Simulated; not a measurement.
# C4O4, a composed functional: a self-consistent calculation at fixed positions

Program: an electronic-structure code (development build), plane waves with its own PAW datasets. The cell is strained, with displaced atoms. It was generated, and needn't be a real material.

## Input

Lengths are in Å, energies in eV and positions fractional. Keys for the starting density, mixing and convergence are left out.

```yaml
crystal:
  lattice:
    - [5.75747756, 0.00676976, 0.05428769]
    - [0.00676976, 5.68450905, -0.03545632]
    - [0.05428769, -0.03545632, 5.69378503]
  atoms:
    - { symbol: C, position: [0.95636623, 0.96112966, 0.948845] }
    - { symbol: C, position: [0.53870984, 0.05210341, 0.45292267] }
    - { symbol: C, position: [0.46689153, 0.54806722, 0.03289533] }
    - { symbol: C, position: [0.04652271, 0.46477154, 0.54433807] }
    - { symbol: O, position: [0.06007409, 0.07481756, 0.07593473] }
    - { symbol: O, position: [0.42768268, 0.93682875, 0.56002679] }
    - { symbol: O, position: [0.57536317, 0.43231289, 0.93279386] }
    - { symbol: O, position: [0.92193494, 0.57154477, 0.44210098] }
kpoints:
  mp_grid: { grid: [3, 3, 3], shift: [0.0, 0.0, 0.0] }
magnetization:
  spin_polarized: false
scf:
  occupations: { method: fermi_dirac }
  lower_state_search: "off"
hamiltonian:
  pseudopotentials: { kind: paw }
  xc: { exchange: r2scan, correlation: pbe }
basis:
  ecutwfc: 500
```

## Result

- Free energy: -3273.1491 eV per cell, -409.1436 eV per atom (its zero depends on the PAW datasets)
- Energy extrapolated to zero smearing: -3273.1491 eV per cell
- Valence electrons: 40
- k-points at the start of the run: 14
- Spin: not polarised

Electrons near each atom are the smooth valence density's integral over a sphere (radii in Å: C 1.06, O 0.95). The spheres may overlap, only waves up to 11 Å⁻¹ are summed, and the values aren't ionic charges.

| Atom | Electrons |
|---|---|
| C 1 | 4.67 |
| C 2 | 4.93 |
| C 3 | 5.17 |
| C 4 | 4.82 |
| O 5 | 6.01 |
| O 6 | 6.10 |
| O 7 | 6.18 |
| O 8 | 6.06 |

Long-wave Fourier components of the smooth valence density, as its integral over the cell times exp(-iG·r), in electrons:

| h k l | d, Å | Re | Im |
|---|---|---|---|
| 1 0 0 | 5.757 | 0.01 | 0.69 |
| 0 0 1 | 5.693 | -0.33 | 0.09 |
| 0 1 0 | 5.684 | -0.04 | -0.24 |
| 1 0 1 | 4.087 | -0.07 | -3.58 |
| 1 1 0 | 4.050 | 0.12 | -5.01 |
| 0 1 -1 | 4.048 | 0.04 | -3.96 |
| 1 -1 0 | 4.040 | 0.15 | -5.04 |
| 1 0 -1 | 4.010 | 0.06 | 4.64 |
| 0 1 1 | 3.997 | -0.53 | -5.40 |
| 1 -1 1 | 3.329 | 22.3 | 0.07 |
| 1 1 1 | 3.307 | 22.0 | 0.52 |
| 1 1 -1 | 3.293 | 22.8 | -1.32 |
| 1 -1 -1 | 3.260 | 21.4 | 2.14 |
| 2 0 0 | 2.878 | 17.5 | 0.33 |

This state isn't known to be the ground state.
